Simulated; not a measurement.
# K3Mg3F9, a composed functional: a self-consistent calculation at fixed positions

Program: an electronic-structure code (development build), plane waves with its own PAW datasets. The cell is a slab in vacuum. It was generated, and needn't be a real material.

## Input

Lengths are in Å, energies in eV and positions fractional. Keys for the starting density, mixing and convergence are left out.

```yaml
crystal:
  lattice:
    - [4.155033, 0.0, 0.0]
    - [-0.029914, 4.042319, 0.0]
    - [0.0, 0.0, 27.39142928]
  atoms:
    - { symbol: K, position: [0.446813, 0.519849, 0.31031605] }
    - { symbol: K, position: [0.528099, 0.544237, 0.46738931] }
    - { symbol: K, position: [0.432099, 0.576756, 0.61378974] }
    - { symbol: Mg, position: [0.984309, 0.060954, 0.39123758] }
    - { symbol: Mg, position: [0.961687, 0.037122, 0.54192329] }
    - { symbol: Mg, position: [0.972981, 0.107502, 0.68536637] }
    - { symbol: F, position: [0.472606, 0.045587, 0.38892356] }
    - { symbol: F, position: [0.458245, 0.06126, 0.53723065] }
    - { symbol: F, position: [0.511513, 0.112858, 0.68968396] }
    - { symbol: F, position: [0.011586, 0.479262, 0.38331213] }
    - { symbol: F, position: [0.982795, 0.567798, 0.5420175] }
    - { symbol: F, position: [0.927366, 0.605978, 0.68161764] }
    - { symbol: F, position: [0.047039, 0.026364, 0.31353988] }
    - { symbol: F, position: [0.958413, 0.990856, 0.45972586] }
    - { symbol: F, position: [0.93642, 0.061918, 0.61730966] }
kpoints:
  mp_grid: { grid: [4, 5, 1], shift: [0.0, 0.5, 0.0] }
magnetization:
  spin_polarized: false
scf:
  occupations: { method: fermi_dirac }
  lower_state_search: "off"
hamiltonian:
  pseudopotentials: { kind: paw }
  xc: { exchange: r2scan, correlation: pbe }
efield:
  axis: 3
  dipole_correction: true
  amplitude: -0.141
basis:
  ecutwfc: 500
```

## Result

- Free energy: -17719.0145 eV per cell, -1181.2676 eV per atom (its zero depends on the PAW datasets)
- Energy extrapolated to zero smearing: -17719.0145 eV per cell
- Valence electrons: 120
- k-points at the start of the run: 11
- Spin: not polarised

Electrons near each atom are the smooth valence density's integral over a sphere (radii in Å: K 1.40, Mg 1.40, F 0.96). The spheres may overlap, only waves up to 11 Å⁻¹ are summed, and the values aren't ionic charges.

| Atom | Electrons |
|---|---|
| K 1 | 7.83 |
| K 2 | 7.84 |
| K 3 | 7.84 |
| Mg 4 | 10.21 |
| Mg 5 | 9.41 |
| Mg 6 | 9.59 |
| F 7 | 6.77 |
| F 8 | 6.77 |
| F 9 | 6.77 |
| F 10 | 6.83 |
| F 11 | 6.79 |
| F 12 | 6.78 |
| F 13 | 6.74 |
| F 14 | 6.79 |
| F 15 | 6.81 |

Long-wave Fourier components of the smooth valence density, as its integral over the cell times exp(-iG·r), in electrons:

| h k l | d, Å | Re | Im |
|---|---|---|---|
| 0 0 1 | 27.391 | -84.2 | 4.78 |
| 0 0 2 | 13.696 | 13.0 | -2.97 |
| 0 0 3 | 9.130 | 27.8 | -3.06 |
| 0 0 4 | 6.848 | -15.8 | 4.00 |
| 0 0 5 | 5.478 | -12.2 | 5.28 |
| 0 0 6 | 4.565 | 14.1 | -18.4 |
| 1 0 0 | 4.155 | 22.8 | 3.38 |
| 1 0 1 | 4.108 | -24.4 | -0.09 |
| 1 0 -1 | 4.108 | -8.51 | -6.26 |
| 0 1 0 | 4.042 | 21.2 | -9.81 |
| 0 1 1 | 3.999 | -14.3 | 8.12 |
| 0 1 -1 | 3.999 | -17.0 | 2.37 |
| 1 0 2 | 3.976 | 8.86 | 1.33 |
| 1 0 -2 | 3.976 | -3.28 | 3.98 |

This state isn't known to be the ground state.
